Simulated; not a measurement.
# P2CaPb2, BLYP: a self-consistent calculation at fixed positions

Program: an electronic-structure code (development build), plane waves with its own PAW datasets. The cell is a known structure type with other elements put in, then strained and with its atoms displaced. It was generated, and needn't be a real material.

## Input

Lengths are in Å, energies in eV and positions fractional. Keys for the starting density, mixing and convergence are left out.

```yaml
crystal:
  lattice:
    - [4.472128, -0.031145, 0.013838]
    - [-2.263037, 3.792506, 0.030761]
    - [0.023307, 0.073282, 7.512093]
  atoms:
    - { symbol: P, position: [0.343599, 0.640056, 0.285493] }
    - { symbol: P, position: [0.663229, 0.320402, 0.727312] }
    - { symbol: Ca, position: [0.033651, 0.037887, 0.008168] }
    - { symbol: Pb, position: [0.308331, 0.651649, 0.608334] }
    - { symbol: Pb, position: [0.677836, 0.320754, 0.331071] }
kpoints:
  mp_grid: { grid: [5, 5, 3], shift: [0.5, 0.0, 0.0] }
magnetization:
  spin_polarized: false
scf:
  occupations: { method: fermi_dirac }
  lower_state_search: "off"
hamiltonian:
  pseudopotentials: { kind: paw }
  xc: blyp
basis:
  ecutwfc: 420
```

## Result

- Free energy: -27209.8763 eV per cell, -5441.9753 eV per atom (its zero depends on the PAW datasets)
- Energy extrapolated to zero smearing: -27209.8330 eV per cell
- Valence electrons: 48
- k-points at the start of the run: 38
- Spin: not polarised

Electrons near each atom are the smooth valence density's integral over a sphere (radii in Å: P 1.39, Ca 1.40, Pb 1.40). The spheres may overlap, only waves up to 11 Å⁻¹ are summed, and the values aren't ionic charges.

| Atom | Electrons |
|---|---|
| P 1 | 4.82 |
| P 2 | 4.48 |
| Ca 3 | 8.35 |
| Pb 4 | 12.26 |
| Pb 5 | 12.29 |

Long-wave Fourier components of the smooth valence density, as its integral over the cell times exp(-iG·r), in electrons:

| h k l | d, Å | Re | Im |
|---|---|---|---|
| 0 0 1 | 7.511 | -8.49 | -3.40 |
| 1 -1 0 | 3.872 | -6.69 | 0.96 |
| 1 0 0 | 3.824 | -3.92 | -1.58 |
| 0 1 0 | 3.776 | -5.81 | -2.80 |
| 0 0 2 | 3.755 | -1.48 | -1.45 |
| 1 -1 -1 | 3.448 | 18.9 | -3.10 |
| 1 -1 1 | 3.435 | 6.67 | -1.61 |
| 1 0 1 | 3.429 | 18.3 | 2.41 |
| 0 1 1 | 3.401 | 4.77 | -2.94 |
| 1 0 -1 | 3.387 | 2.95 | 0.22 |
| 0 1 -1 | 3.347 | 19.0 | -3.44 |
| 1 -1 -2 | 2.702 | -1.44 | 4.29 |
| 1 0 2 | 2.700 | -3.11 | -6.33 |
| 1 -1 2 | 2.690 | 16.5 | 3.43 |

This state isn't known to be the ground state.
